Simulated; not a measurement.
# Lu2Ce2S6, a composed functional: a self-consistent calculation at fixed positions

Program: an electronic-structure code (development build), plane waves with its own PAW datasets. The cell is a known structure type with other elements put in, at an estimated volume. It was generated, and needn't be a real material.

## Input

Lengths are in Å, energies in eV and positions fractional. Keys for the starting density, mixing and convergence are left out.

```yaml
crystal:
  lattice:
    - [3.90884, 0.0, 0.0]
    - [1.95442, -6.346498, 0.0]
    - [0.0, 0.0, -9.603541]
  atoms:
    - { symbol: Lu, position: [0.0, 0.0, 0.0] }
    - { symbol: Lu, position: [0.0, 0.0, 0.5] }
    - { symbol: Ce, position: [0.74821, 0.50358, 0.75] }
    - { symbol: Ce, position: [0.25179, 0.49642, 0.25] }
    - { symbol: S, position: [0.08601, 0.82798, 0.75] }
    - { symbol: S, position: [0.91399, 0.17202, 0.25] }
    - { symbol: S, position: [0.35619, 0.28762, 0.93755] }
    - { symbol: S, position: [0.64381, 0.71238, 0.43755] }
    - { symbol: S, position: [0.64381, 0.71238, 0.06245] }
    - { symbol: S, position: [0.35619, 0.28762, 0.56245] }
kpoints:
  mp_grid: { grid: [5, 3, 2], shift: [0.5, 0.0, 0.0] }
magnetization:
  spin_polarized: false
scf:
  occupations: { method: fermi_dirac, width: 0.0324 }
  lower_state_search: "off"
hamiltonian:
  pseudopotentials: { kind: paw }
  xc: { exchange: rpw86, correlation: pbe }
basis:
  ecutwfc: 420
```

## Result

- Free energy: -48390.5431 eV per cell, -4839.0543 eV per atom (its zero depends on the PAW datasets)
- Energy extrapolated to zero smearing: -48390.4856 eV per cell
- Valence electrons: 110
- k-points at the start of the run: 16
- Spin: not polarised

Electrons near each atom are the smooth valence density's integral over a sphere (radii in Å: Lu 1.40, Ce 1.40, S 1.32). The spheres may overlap, only waves up to 11 Å⁻¹ are summed, and the values aren't ionic charges.

| Atom | Electrons |
|---|---|
| Lu 1 | 22.85 |
| Lu 2 | 22.85 |
| Ce 3 | 9.21 |
| Ce 4 | 9.21 |
| S 5 | 5.48 |
| S 6 | 5.48 |
| S 7 | 5.39 |
| S 8 | 5.39 |
| S 9 | 5.39 |
| S 10 | 5.39 |

Long-wave Fourier components of the smooth valence density, as its integral over the cell times exp(-iG·r), in electrons:

| h k l | d, Å | Re | Im |
|---|---|---|---|
| 0 1 0 | 6.346 | 26.3 | 0.00 |
| 0 1 1 | 5.295 | -1.71 | 0.00 |
| 0 1 -1 | 5.295 | 1.71 | 0.00 |
| 0 0 2 | 4.802 | 29.9 | 0.00 |
| 0 1 2 | 3.829 | 45.3 | 0.00 |
| 0 1 -2 | 3.829 | 45.3 | 0.00 |
| 1 0 0 | 3.736 | 35.2 | 0.00 |
| 1 1 0 | 3.736 | 35.2 | 0.00 |
| 1 0 1 | 3.482 | -3.75 | 0.00 |
| 1 0 -1 | 3.482 | 3.75 | 0.00 |
| 1 1 1 | 3.482 | 3.75 | 0.00 |
| 1 1 -1 | 3.482 | -3.75 | 0.00 |
| 0 2 0 | 3.173 | 31.5 | 0.00 |
| 0 2 1 | 3.013 | -5.98 | 0.00 |

This state isn't known to be the ground state.
